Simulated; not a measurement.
# Ir4Tl4Se4, LDA with spin-orbit coupling: a self-consistent calculation at fixed positions

Program: an electronic-structure code (development build), plane waves with its own PAW datasets. The cell is a known structure type with other elements put in, at an estimated volume. It was generated, and needn't be a real material.

## Input

Lengths are in Å, energies in eV and positions fractional. Keys for the starting density, mixing and convergence are left out.

```yaml
crystal:
  lattice:
    - [6.173992, 0.0, 0.0]
    - [0.0, 6.173992, 0.0]
    - [0.0, 0.0, 6.173992]
  atoms:
    - { symbol: Ir, position: [0.0001, 0.0001, 0.0001] }
    - { symbol: Ir, position: [0.4999, 0.9999, 0.5001] }
    - { symbol: Ir, position: [0.5001, 0.4999, 0.9999] }
    - { symbol: Ir, position: [0.9999, 0.5001, 0.4999] }
    - { symbol: Tl, position: [0.6208, 0.6208, 0.6208] }
    - { symbol: Tl, position: [0.8792, 0.3792, 0.1208] }
    - { symbol: Tl, position: [0.1208, 0.8792, 0.3792] }
    - { symbol: Tl, position: [0.3792, 0.1208, 0.8792] }
    - { symbol: Se, position: [0.3789, 0.3789, 0.3789] }
    - { symbol: Se, position: [0.1211, 0.6211, 0.8789] }
    - { symbol: Se, position: [0.8789, 0.1211, 0.6211] }
    - { symbol: Se, position: [0.6211, 0.8789, 0.1211] }
kpoints:
  mp_grid: { grid: [3, 3, 3], shift: [0.5, 0.5, 0.5] }
magnetization:
  noncollinear: true
  spin_orbit: true
scf:
  occupations: { method: fermi_dirac }
hamiltonian:
  pseudopotentials: { kind: paw_fr }
  xc: lda
basis:
  ecutwfc: 420
```

## Result

- Free energy: -113029.2182 eV per cell, -9419.1015 eV per atom (its zero depends on the PAW datasets)
- Energy extrapolated to zero smearing: -113029.0838 eV per cell
- Valence electrons: 184
- k-points at the start of the run: 4
- Spin: spinor wavefunctions, with every site's spin moment under 0.01 μB

Electrons near each atom are the smooth valence density's integral over a sphere (radii in Å: Ir 1.40, Tl 1.40, Se 1.40). The spheres may overlap, only waves up to 11 Å⁻¹ are summed, and the values aren't ionic charges.

| Atom | Electrons |
|---|---|
| Ir 1 | 16.12 |
| Ir 2 | 16.12 |
| Ir 3 | 16.12 |
| Ir 4 | 16.12 |
| Tl 5 | 11.66 |
| Tl 6 | 11.66 |
| Tl 7 | 11.66 |
| Tl 8 | 11.66 |
| Se 9 | 15.10 |
| Se 10 | 15.10 |
| Se 11 | 15.10 |
| Se 12 | 15.10 |

Long-wave Fourier components of the smooth valence density, as its integral over the cell times exp(-iG·r), in electrons:

| h k l | d, Å | Re | Im |
|---|---|---|---|
| 0 1 1 | 4.366 | 0.00 | 7.21 |
| 0 1 -1 | 4.366 | 0.00 | 7.21 |
| 1 0 1 | 4.366 | 0.00 | 7.21 |
| 1 0 -1 | 4.366 | 0.00 | -7.21 |
| 1 1 0 | 4.366 | 0.00 | 7.21 |
| 1 -1 0 | 4.366 | 0.00 | 7.21 |
| 1 1 1 | 3.565 | 15.6 | 5.09 |
| 1 1 -1 | 3.565 | 15.6 | -5.09 |
| 1 -1 1 | 3.565 | 15.6 | -5.09 |
| 1 -1 -1 | 3.565 | 15.6 | 5.09 |
| 0 0 2 | 3.087 | 44.6 | 0.00 |
| 0 2 0 | 3.087 | 44.6 | 0.00 |
| 2 0 0 | 3.087 | 44.6 | 0.00 |
| 0 1 2 | 2.761 | 0.00 | -11.6 |

This state isn't known to be the ground state.
